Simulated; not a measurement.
# CrAgCs2F6, PBE +U: a self-consistent calculation at fixed positions

Program: an electronic-structure code (development build), plane waves with its own PAW datasets. The cell is a known structure type with other elements put in, at an estimated volume. It was generated, and needn't be a real material.

## Input

Lengths are in Å, energies in eV and positions fractional. Keys for the starting density, mixing and convergence are left out.

```yaml
crystal:
  lattice:
    - [0.0, 4.26923951, 4.26923951]
    - [4.26923951, 0.0, 4.26923951]
    - [4.26923951, 4.26923951, 0.0]
  atoms:
    - { symbol: Cr, position: [0.0, 0.0, 0.0], spin: 3.0 }
    - { symbol: Ag, position: [0.5, 0.5, 0.5] }
    - { symbol: Cs, position: [0.25, 0.25, 0.25] }
    - { symbol: Cs, position: [0.75, 0.75, 0.75] }
    - { symbol: F, position: [0.772882324, 0.227117676, 0.227117676] }
    - { symbol: F, position: [0.227117676, 0.772882324, 0.772882324] }
    - { symbol: F, position: [0.227117676, 0.772882324, 0.227117676] }
    - { symbol: F, position: [0.772882324, 0.227117676, 0.772882324] }
    - { symbol: F, position: [0.227117676, 0.227117676, 0.772882324] }
    - { symbol: F, position: [0.772882324, 0.772882324, 0.227117676] }
kpoints:
  mp_grid: { grid: [4, 4, 4], shift: [0.0, 0.0, 0.0] }
magnetization:
  spin_polarized: true
scf:
  occupations: { method: fermi_dirac, width: 0.0349 }
hamiltonian:
  pseudopotentials: { kind: paw }
  xc: pbe
  hubbard:
    projectors: all-electron-ortho-atomic
    sites: [{ species: Cr, l: d, u_eff: 6.89 }]
basis:
  ecutwfc: 420
```

## Result

- Free energy: -27163.8249 eV per cell, -2716.3825 eV per atom (its zero depends on the PAW datasets)
- Energy extrapolated to zero smearing: -27163.8249 eV per cell
- Valence electrons: 93
- k-points at the start of the run: 8
- Spin: collinear
- Total spin moment of the cell: about 3.0 μB

Electrons near each atom are the smooth valence density's integral over a sphere (radii in Å: Cr 1.40, Ag 1.40, Cs 1.40, F 0.96). The spheres may overlap, only waves up to 11 Å⁻¹ are summed, and the values aren't ionic charges. The spin moments are the program's own, from other spheres that don't overlap.

| Atom | Electrons | Spin moment, μB |
|---|---|---|
| Cr 1 | 13.99 | 2.49 |
| Ag 2 | 17.92 | -0.03 |
| Cs 3 | 6.74 | 0.00 |
| Cs 4 | 6.74 | 0.00 |
| F 5 | 6.74 | -0.01 |
| F 6 | 6.74 | -0.01 |
| F 7 | 6.74 | -0.01 |
| F 8 | 6.74 | -0.01 |
| F 9 | 6.74 | -0.01 |
| F 10 | 6.74 | -0.01 |

Eigenvalues of the Hubbard occupation matrices (spin up; spin down):

- Cr 1 3d: 0.26 0.26 0.98 0.98 0.98; 0.07 0.07 0.07 0.18 0.18

Long-wave Fourier components of the smooth valence density, as its integral over the cell times exp(-iG·r), in electrons:

| h k l | d, Å | Re | Im |
|---|---|---|---|
| 0 0 1 | 4.930 | 1.00 | 0.00 |
| 0 1 0 | 4.930 | 1.00 | 0.00 |
| 1 0 0 | 4.930 | 1.00 | 0.00 |
| 1 1 1 | 4.930 | 1.00 | 0.00 |
| 0 1 1 | 4.269 | 29.1 | 0.00 |
| 1 0 1 | 4.269 | 29.1 | 0.00 |
| 1 1 0 | 4.269 | 29.1 | 0.00 |
| 1 2 1 | 3.019 | 17.9 | 0.00 |
| 2 1 1 | 3.019 | 17.9 | 0.00 |
| 0 1 -1 | 3.019 | 17.9 | 0.00 |
| 1 0 -1 | 3.019 | 17.9 | 0.00 |
| 1 1 2 | 3.019 | 17.9 | 0.00 |
| 1 -1 0 | 3.019 | 17.9 | 0.00 |
| 0 1 2 | 2.574 | -4.34 | 0.00 |

This state isn't known to be the ground state.
